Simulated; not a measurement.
# Ir2Sn8Li2, a composed functional: a self-consistent calculation at fixed positions

Program: an electronic-structure code (development build), plane waves with its own PAW datasets. The cell is strained, with displaced atoms. It was generated, and needn't be a real material.

## Input

Lengths are in Å, energies in eV and positions fractional. Keys for the starting density, mixing and convergence are left out.

```yaml
crystal:
  lattice:
    - [0.020414, 6.4676, 0.048887]
    - [6.599416, 0.020414, 0.02482]
    - [3.288574, 3.201972, -5.599864]
  atoms:
    - { symbol: Ir, position: [0.244255, 0.259959, 0.512604] }
    - { symbol: Ir, position: [0.738572, 0.758301, 0.515552] }
    - { symbol: Sn, position: [0.68869, 0.51886, 0.297324] }
    - { symbol: Sn, position: [0.532398, 0.997337, 0.26603] }
    - { symbol: Sn, position: [0.013692, 0.215093, 0.27285] }
    - { symbol: Sn, position: [0.189354, 0.69935, 0.283227] }
    - { symbol: Sn, position: [0.759772, 0.292749, 0.755524] }
    - { symbol: Sn, position: [0.998566, 0.786714, 0.717827] }
    - { symbol: Sn, position: [0.47532, 0.964552, 0.74834] }
    - { symbol: Sn, position: [0.304818, 0.465598, 0.722711] }
    - { symbol: Li, position: [0.006084, 0.987307, 0.006622] }
    - { symbol: Li, position: [0.516908, 0.522211, 0.987031] }
kpoints:
  mp_grid: { grid: [3, 3, 3], shift: [0.5, 0.5, 0.5] }
magnetization:
  spin_polarized: false
scf:
  occupations: { method: methfessel_paxton, width: 0.0403 }
  lower_state_search: "off"
hamiltonian:
  pseudopotentials: { kind: paw }
  xc: { exchange: { slater: 0.6, rpbe: 0.4 }, correlation: pbe }
basis:
  ecutwfc: 420
```

## Result

- Free energy: -71108.3822 eV per cell, -5925.6985 eV per atom (its zero depends on the PAW datasets)
- Energy extrapolated to zero smearing: -71108.3821 eV per cell
- Valence electrons: 152
- k-points at the start of the run: 14
- Spin: not polarised

Electrons near each atom are the smooth valence density's integral over a sphere (radii in Å: Ir 1.40, Sn 1.40, Li 1.40). The spheres may overlap, only waves up to 11 Å⁻¹ are summed, and the values aren't ionic charges.

| Atom | Electrons |
|---|---|
| Ir 1 | 16.00 |
| Ir 2 | 16.14 |
| Sn 3 | 12.36 |
| Sn 4 | 12.32 |
| Sn 5 | 12.27 |
| Sn 6 | 12.35 |
| Sn 7 | 12.32 |
| Sn 8 | 12.30 |
| Sn 9 | 12.34 |
| Sn 10 | 12.42 |
| Li 11 | 2.92 |
| Li 12 | 2.95 |

Long-wave Fourier components of the smooth valence density, as its integral over the cell times exp(-iG·r), in electrons:

| h k l | d, Å | Re | Im |
|---|---|---|---|
| 0 1 0 | 5.714 | -1.62 | 2.01 |
| 0 1 1 | 5.676 | 4.77 | -2.87 |
| 1 0 0 | 5.646 | -3.43 | 0.44 |
| 0 0 1 | 5.636 | -36.6 | 3.21 |
| 1 0 1 | 5.574 | 0.56 | -2.31 |
| 1 1 1 | 4.633 | 4.32 | -1.76 |
| 1 -1 0 | 4.605 | 5.45 | 2.48 |
| 1 1 0 | 3.607 | -14.2 | 1.06 |
| 1 -1 -1 | 3.575 | -23.8 | -3.18 |
| 1 -1 1 | 3.556 | -14.6 | 0.50 |
| 1 1 2 | 3.551 | -10.9 | 4.80 |
| 0 2 1 | 3.300 | -1.82 | -5.27 |
| 0 1 -1 | 3.276 | 2.38 | -1.99 |
| 1 0 -1 | 3.270 | -2.09 | 3.97 |

This state isn't known to be the ground state.
